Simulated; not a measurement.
# AuTb2Si4Al6, r2SCAN: a self-consistent calculation at fixed positions

Program: an electronic-structure code (development build), plane waves with its own PAW datasets. The cell matches entry 4312598 of the Crystallography Open Database, at 0.980 times its volume per atom.

## Input

Lengths are in Å, energies in eV and positions fractional. Keys for the starting density, mixing and convergence are left out.

```yaml
crystal:
  lattice:
    - [2.077742, 3.598754, 0.0]
    - [-2.077742, 3.598754, 0.0]
    - [0.0, -2.399169, 16.704571]
  atoms:
    - { symbol: Au, position: [0.0, 0.0, 0.0] }
    - { symbol: Tb, position: [0.43416, 0.43426, 0.30258] }
    - { symbol: Tb, position: [0.56584, 0.56574, 0.69742] }
    - { symbol: Si, position: [0.13521, 0.13521, 0.40563] }
    - { symbol: Si, position: [0.86479, 0.86479, 0.59437] }
    - { symbol: Al, position: [0.68281, 0.68271, 0.04833] }
    - { symbol: Al, position: [0.31719, 0.31729, 0.95167] }
    - { symbol: Al, position: [0.81467, 0.81457, 0.44391] }
    - { symbol: Al, position: [0.18533, 0.18543, 0.55609] }
    - { symbol: Si, position: [0.73393, 0.73383, 0.20169] }
    - { symbol: Si, position: [0.26607, 0.26617, 0.79831] }
    - { symbol: Al, position: [0.05152, 0.05152, 0.15456] }
    - { symbol: Al, position: [0.94848, 0.94848, 0.84544] }
kpoints:
  mp_grid: { grid: [5, 5, 1], shift: [0.5, 0.5, 0.0] }
magnetization:
  spin_polarized: false
scf:
  occupations: { method: gaussian, width: 0.1412 }
  lower_state_search: standard
hamiltonian:
  pseudopotentials: { kind: paw }
  xc: r2scan
basis:
  ecutwfc: 500
```

## Result

- Free energy: -38870.5012 eV per cell, -2990.0386 eV per atom (its zero depends on the PAW datasets)
- Energy extrapolated to zero smearing: -38870.4372 eV per cell
- Valence electrons: 91
- k-points at the start of the run: 13
- Spin: not polarised

Electrons near each atom are the smooth valence density's integral over a sphere (radii in Å: Au 1.40, Tb 1.40, Si 1.40, Al 1.40). The spheres may overlap, only waves up to 11 Å⁻¹ are summed, and the values aren't ionic charges.

| Atom | Electrons |
|---|---|
| Au 1 | 18.38 |
| Tb 2 | 16.85 |
| Tb 3 | 16.85 |
| Si 4 | 3.60 |
| Si 5 | 3.60 |
| Al 6 | 2.34 |
| Al 7 | 2.34 |
| Al 8 | 2.23 |
| Al 9 | 2.23 |
| Si 10 | 3.55 |
| Si 11 | 3.55 |
| Al 12 | 2.18 |
| Al 13 | 2.18 |

Long-wave Fourier components of the smooth valence density, as its integral over the cell times exp(-iG·r), in electrons:

| h k l | d, Å | Re | Im |
|---|---|---|---|
| 0 0 1 | 16.705 | 5.83 | 0.00 |
| 0 0 2 | 8.352 | -7.02 | 0.00 |
| 0 0 3 | 5.568 | 36.7 | 0.00 |
| 0 0 4 | 4.176 | 19.6 | 0.00 |
| 0 1 0 | 3.590 | -6.94 | 0.00 |
| 1 0 0 | 3.590 | -6.93 | 0.00 |
| 1 1 -1 | 3.590 | -6.86 | 0.00 |
| 0 1 -1 | 3.562 | 26.2 | 0.00 |
| 1 0 -1 | 3.562 | 26.2 | 0.00 |
| 1 1 0 | 3.562 | 26.2 | 0.00 |
| 0 1 1 | 3.459 | 11.0 | 0.00 |
| 1 0 1 | 3.459 | 11.0 | 0.00 |
| 1 1 -2 | 3.459 | 11.0 | 0.00 |
| 0 1 -2 | 3.387 | 22.0 | 0.00 |

This state isn't known to be the ground state.
